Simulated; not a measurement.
# Se2Lu2F2, PBE: a self-consistent calculation at fixed positions

Program: an electronic-structure code (development build), plane waves with its own PAW datasets. The cell is a slab in vacuum. It was generated, and needn't be a real material.

## Input

Lengths are in Å, energies in eV and positions fractional. Keys for the starting density, mixing and convergence are left out.

```yaml
crystal:
  lattice:
    - [3.985754, 0.0, 0.0]
    - [-1.289496, -17.641205, 0.0]
    - [0.0, 0.0, 11.137844]
  atoms:
    - { symbol: Se, position: [0.380827, 0.103736, 0.094185] }
    - { symbol: Se, position: [0.954324, 0.277834, 0.107324] }
    - { symbol: Lu, position: [0.051319, 0.419192, 0.028137] }
    - { symbol: F, position: [0.793056, 0.931445, 0.073973] }
    - { symbol: F, position: [0.544418, 0.453915, 0.120901] }
    - { symbol: Lu, position: [0.18342, 0.688346, 0.102434] }
kpoints:
  mp_grid: { grid: [5, 1, 1], shift: [0.5, 0.0, 0.0] }
magnetization:
  spin_polarized: false
scf:
  occupations: { method: methfessel_paxton, width: 0.0505 }
  lower_state_search: "off"
hamiltonian:
  pseudopotentials: { kind: paw }
  xc: pbe
basis:
  ecutwfc: 420
```

## Result

- Free energy: -42012.5858 eV per cell, -7002.0976 eV per atom (its zero depends on the PAW datasets)
- Energy extrapolated to zero smearing: -42012.5853 eV per cell
- Valence electrons: 96
- k-points at the start of the run: 3
- Spin: not polarised

Electrons near each atom are the smooth valence density's integral over a sphere (radii in Å: Se 1.40, Lu 1.40, F 0.96). The spheres may overlap, only waves up to 11 Å⁻¹ are summed, and the values aren't ionic charges.

| Atom | Electrons |
|---|---|
| Se 1 | 14.33 |
| Se 2 | 14.75 |
| Lu 3 | 22.70 |
| F 4 | 6.47 |
| F 5 | 6.66 |
| Lu 6 | 22.53 |

Long-wave Fourier components of the smooth valence density, as its integral over the cell times exp(-iG·r), in electrons:

| h k l | d, Å | Re | Im |
|---|---|---|---|
| 0 1 0 | 17.641 | -20.9 | -13.6 |
| 0 0 1 | 11.138 | 78.9 | -44.9 |
| 0 1 1 | 9.418 | -22.1 | -6.47 |
| 0 1 -1 | 9.418 | -14.8 | -17.8 |
| 0 2 0 | 8.821 | -4.24 | 3.29 |
| 0 2 1 | 6.915 | -6.39 | 14.0 |
| 0 2 -1 | 6.915 | 5.07 | -2.26 |
| 0 3 0 | 5.880 | 18.6 | -29.4 |
| 0 0 2 | 5.569 | 39.1 | -66.9 |
| 0 1 2 | 5.311 | -18.3 | -0.75 |
| 0 1 -2 | 5.311 | -7.62 | -16.9 |
| 0 3 1 | 5.200 | 5.48 | -37.4 |
| 0 3 -1 | 5.200 | 23.4 | -15.3 |
| 0 2 2 | 4.709 | -0.15 | 22.5 |

This state isn't known to be the ground state.
